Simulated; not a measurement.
# C8H8, revPBE: a self-consistent calculation at fixed positions

Program: an electronic-structure code (development build), plane waves with its own PAW datasets. The cell is strained, with displaced atoms. It was generated, and needn't be a real material.

## Input

Lengths are in Å, energies in eV and positions fractional. Keys for the starting density, mixing and convergence are left out.

```yaml
crystal:
  lattice:
    - [6.317237, 0.043682, 0.039069]
    - [0.043682, 6.183698, 0.140742]
    - [0.039069, 0.140742, 6.24292]
  atoms:
    - { symbol: C, position: [0.053752, 0.056189, 0.05568] }
    - { symbol: C, position: [0.441582, 0.944089, 0.556195] }
    - { symbol: C, position: [0.552211, 0.443745, 0.948437] }
    - { symbol: C, position: [0.946841, 0.554318, 0.444198] }
    - { symbol: C, position: [0.944296, 0.939944, 0.941633] }
    - { symbol: C, position: [0.553888, 0.055795, 0.441373] }
    - { symbol: C, position: [0.442136, 0.555483, 0.058755] }
    - { symbol: C, position: [0.053997, 0.445106, 0.552647] }
    - { symbol: H, position: [0.152965, 0.152079, 0.153482] }
    - { symbol: H, position: [0.347413, 0.849783, 0.653375] }
    - { symbol: H, position: [0.651118, 0.34819, 0.846639] }
    - { symbol: H, position: [0.846986, 0.652448, 0.34649] }
    - { symbol: H, position: [0.849616, 0.84709, 0.848717] }
    - { symbol: H, position: [0.649806, 0.1556, 0.345035] }
    - { symbol: H, position: [0.347598, 0.65391, 0.151127] }
    - { symbol: H, position: [0.150392, 0.347068, 0.65561] }
kpoints:
  mp_grid: { grid: [3, 3, 3], shift: [0.5, 0.5, 0.0] }
magnetization:
  spin_polarized: false
scf:
  occupations: { method: fermi_dirac }
  lower_state_search: "off"
hamiltonian:
  pseudopotentials: { kind: paw }
  xc: revpbe
basis:
  ecutwfc: 420
```

## Result

- Free energy: -2134.5786 eV per cell, -133.4112 eV per atom (its zero depends on the PAW datasets)
- Energy extrapolated to zero smearing: -2134.5786 eV per cell
- Valence electrons: 40
- k-points at the start of the run: 14
- Spin: not polarised

Electrons near each atom are the smooth valence density's integral over a sphere (radii in Å: C 1.06, H 0.66). The spheres may overlap, only waves up to 11 Å⁻¹ are summed, and the values aren't ionic charges.

| Atom | Electrons |
|---|---|
| C 1 | 4.36 |
| C 2 | 4.57 |
| C 3 | 4.50 |
| C 4 | 4.68 |
| C 5 | 4.41 |
| C 6 | 4.54 |
| C 7 | 4.54 |
| C 8 | 4.68 |
| H 9 | 0.83 |
| H 10 | 0.93 |
| H 11 | 0.84 |
| H 12 | 0.88 |
| H 13 | 0.90 |
| H 14 | 0.90 |
| H 15 | 0.90 |
| H 16 | 0.87 |

Long-wave Fourier components of the smooth valence density, as the integral over the cell of the density times exp(-iG·r), in electrons:

| h k l | d, Å | Re | Im |
|---|---|---|---|
| 1 0 0 | 6.316 | 0.04 | -0.20 |
| 0 0 1 | 6.238 | -0.01 | -0.21 |
| 0 1 0 | 6.178 | -0.08 | 0.05 |
| 0 1 1 | 4.492 | -0.09 | 0.24 |
| 1 0 1 | 4.465 | -0.10 | 0.22 |
| 1 1 0 | 4.447 | -0.07 | 0.14 |
| 1 0 -1 | 4.412 | -0.15 | -0.13 |
| 1 -1 0 | 4.387 | -0.13 | -0.08 |
| 0 1 -1 | 4.294 | 0.09 | -0.12 |
| 1 1 1 | 3.693 | 19.9 | 0.25 |
| 1 -1 -1 | 3.629 | 19.6 | 0.01 |
| 1 1 -1 | 3.553 | 19.3 | 0.27 |
| 1 -1 1 | 3.549 | 19.4 | 0.14 |
| 2 0 0 | 3.158 | 14.0 | 0.29 |

This state isn't known to be the ground state.
